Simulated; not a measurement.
# Ti2S6Ba2, PBEsol: a self-consistent calculation at fixed positions

Program: an electronic-structure code (development build), plane waves with its own PAW datasets. The cell matches entry 7221351 of the Crystallography Open Database, at 1.002 times its volume per atom.

## Input

Lengths are in Å, energies in eV and positions fractional. Keys for the starting density, mixing and convergence are left out.

```yaml
crystal:
  lattice:
    - [6.76119614, 0.0, 0.0]
    - [-3.38059807, 5.85536999, 0.0]
    - [0.0, 0.0, 5.80245933]
  atoms:
    - { symbol: Ti, position: [0.0, 0.0, 0.0] }
    - { symbol: Ti, position: [0.0, 0.0, 0.5] }
    - { symbol: S, position: [0.1655, 0.331, 0.25] }
    - { symbol: S, position: [0.8345, 0.1655, 0.75] }
    - { symbol: S, position: [0.669, 0.8345, 0.25] }
    - { symbol: S, position: [0.8345, 0.669, 0.75] }
    - { symbol: S, position: [0.1655, 0.8345, 0.25] }
    - { symbol: S, position: [0.331, 0.1655, 0.75] }
    - { symbol: Ba, position: [0.3333, 0.6667, 0.75] }
    - { symbol: Ba, position: [0.6666, 0.3333, 0.25] }
kpoints:
  mp_grid: { grid: [3, 3, 3], shift: [0.0, 0.0, 0.0] }
magnetization:
  spin_polarized: false
scf:
  occupations: { method: gaussian, width: 0.0189 }
  lower_state_search: "off"
hamiltonian:
  pseudopotentials: { kind: paw }
  xc: pbesol
basis:
  ecutwfc: 420
```

## Result

- Free energy: -21999.6006 eV per cell, -2199.9601 eV per atom (its zero depends on the PAW datasets)
- Energy extrapolated to zero smearing: -21999.5987 eV per cell
- Valence electrons: 80
- k-points at the start of the run: 8
- Spin: not polarised

Electrons near each atom are the smooth valence density's integral over a sphere (radii in Å: Ti 1.40, S 1.32, Ba 1.40). The spheres may overlap, only waves up to 11 Å⁻¹ are summed, and the values aren't ionic charges.

| Atom | Electrons |
|---|---|
| Ti 1 | 11.17 |
| Ti 2 | 11.17 |
| S 3 | 5.35 |
| S 4 | 5.35 |
| S 5 | 5.35 |
| S 6 | 5.35 |
| S 7 | 5.35 |
| S 8 | 5.35 |
| Ba 9 | 7.29 |
| Ba 10 | 7.29 |

Long-wave Fourier components of the smooth valence density, as its integral over the cell times exp(-iG·r), in electrons:

| h k l | d, Å | Re | Im |
|---|---|---|---|
| 0 1 0 | 5.855 | 18.4 | 0.00 |
| 1 0 0 | 5.855 | 18.4 | 0.00 |
| 1 -1 0 | 5.855 | 18.4 | 0.00 |
| 0 1 1 | 4.122 | -2.52 | 0.00 |
| 0 1 -1 | 4.122 | 2.52 | 0.00 |
| 1 0 1 | 4.122 | 2.52 | 0.00 |
| 1 0 -1 | 4.122 | -2.52 | 0.00 |
| 1 -1 1 | 4.122 | -2.52 | 0.00 |
| 1 -1 -1 | 4.122 | 2.52 | 0.00 |
| 1 1 0 | 3.381 | 17.6 | 0.00 |
| 1 -2 0 | 3.381 | 17.6 | 0.00 |
| 2 -1 0 | 3.381 | 17.6 | 0.01 |
| 0 2 0 | 2.928 | 3.34 | 0.00 |
| 2 0 0 | 2.928 | 3.34 | 0.00 |

This state isn't known to be the ground state.
